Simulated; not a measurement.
# Al2Ag9, HSE06: a self-consistent calculation at fixed positions

Program: an electronic-structure code (development build), plane waves with its own PAW datasets. The system is an isolated atom, molecule or cluster in a periodic box.

## Input

Lengths are in Å, energies in eV and positions fractional. Keys for the starting density, mixing and convergence are left out.

```yaml
crystal:
  lattice:
    - [13.529424, 0.0, 0.0]
    - [0.0, 14.372091, 0.0]
    - [0.0, 0.0, 14.226384]
  atoms:
    - { symbol: Al, position: [0.525752032, 0.347445096, 0.56548667] }
    - { symbol: Ag, position: [0.53488076, 0.4940188, 0.504623797] }
    - { symbol: Ag, position: [0.366243975, 0.340358142, 0.520299029] }
    - { symbol: Ag, position: [0.480427154, 0.410203332, 0.700296443] }
    - { symbol: Ag, position: [0.684857398, 0.361222644, 0.605429617] }
    - { symbol: Ag, position: [0.567162612, 0.296665095, 0.423105774] }
    - { symbol: Ag, position: [0.452322478, 0.459452715, 0.299703557] }
    - { symbol: Ag, position: [0.315142602, 0.557179691, 0.450785889] }
    - { symbol: Ag, position: [0.619582134, 0.600632163, 0.327595655] }
    - { symbol: Ag, position: [0.49202681, 0.703334905, 0.482930557] }
    - { symbol: Al, position: [0.472259005, 0.577466714, 0.392135539] }
kpoints:
  mp_grid: { grid: [1, 1, 1], shift: [0, 0, 0] }
magnetization:
  spin_polarized: false
scf:
  occupations: { method: fermi_dirac }
hamiltonian:
  pseudopotentials: { kind: paw }
  xc: hse06
basis:
  ecutwfc: 420
```

## Result

- Free energy: -69404.8745 eV per cell, -6309.5340 eV per atom (its zero depends on the PAW datasets)
- Valence electrons: 177
- k-points at the start of the run: 1
- Spin: not polarised

Electrons near each atom are the smooth valence density's integral over a sphere (radii in Å: Al 1.40, Ag 1.40). The spheres may overlap, only waves up to 11 Å⁻¹ are summed, and the values aren't ionic charges.

| Atom | Electrons |
|---|---|
| Al 1 | 3.21 |
| Ag 2 | 18.30 |
| Ag 3 | 18.03 |
| Ag 4 | 18.05 |
| Ag 5 | 18.04 |
| Ag 6 | 18.04 |
| Ag 7 | 18.07 |
| Ag 8 | 18.00 |
| Ag 9 | 18.05 |
| Ag 10 | 18.04 |
| Al 11 | 3.37 |

Long-wave Fourier components of the smooth valence density, as its integral over the cell times exp(-iG·r), in electrons:

| h k l | d, Å | Re | Im |
|---|---|---|---|
| 0 1 0 | 14.372 | -122 | -28.7 |
| 0 0 1 | 14.226 | -129 | -19.0 |
| 1 0 0 | 13.529 | -136 | 1.71 |
| 0 1 1 | 10.111 | 106 | 34.6 |
| 0 1 -1 | 10.111 | 61.3 | 4.12 |
| 1 1 0 | 9.851 | 98.5 | 23.1 |
| 1 -1 0 | 9.851 | 86.3 | -16.0 |
| 1 0 1 | 9.804 | 93.8 | 20.0 |
| 1 0 -1 | 9.804 | 99.7 | -14.0 |
| 1 1 1 | 8.099 | -77.5 | -21.1 |
| 1 1 -1 | 8.099 | -59.2 | -11.9 |
| 1 -1 1 | 8.099 | -35.4 | -14.3 |
| 1 -1 -1 | 8.099 | -70.4 | 25.3 |
| 0 2 0 | 7.186 | 19.8 | 30.7 |

This state isn't known to be the ground state.
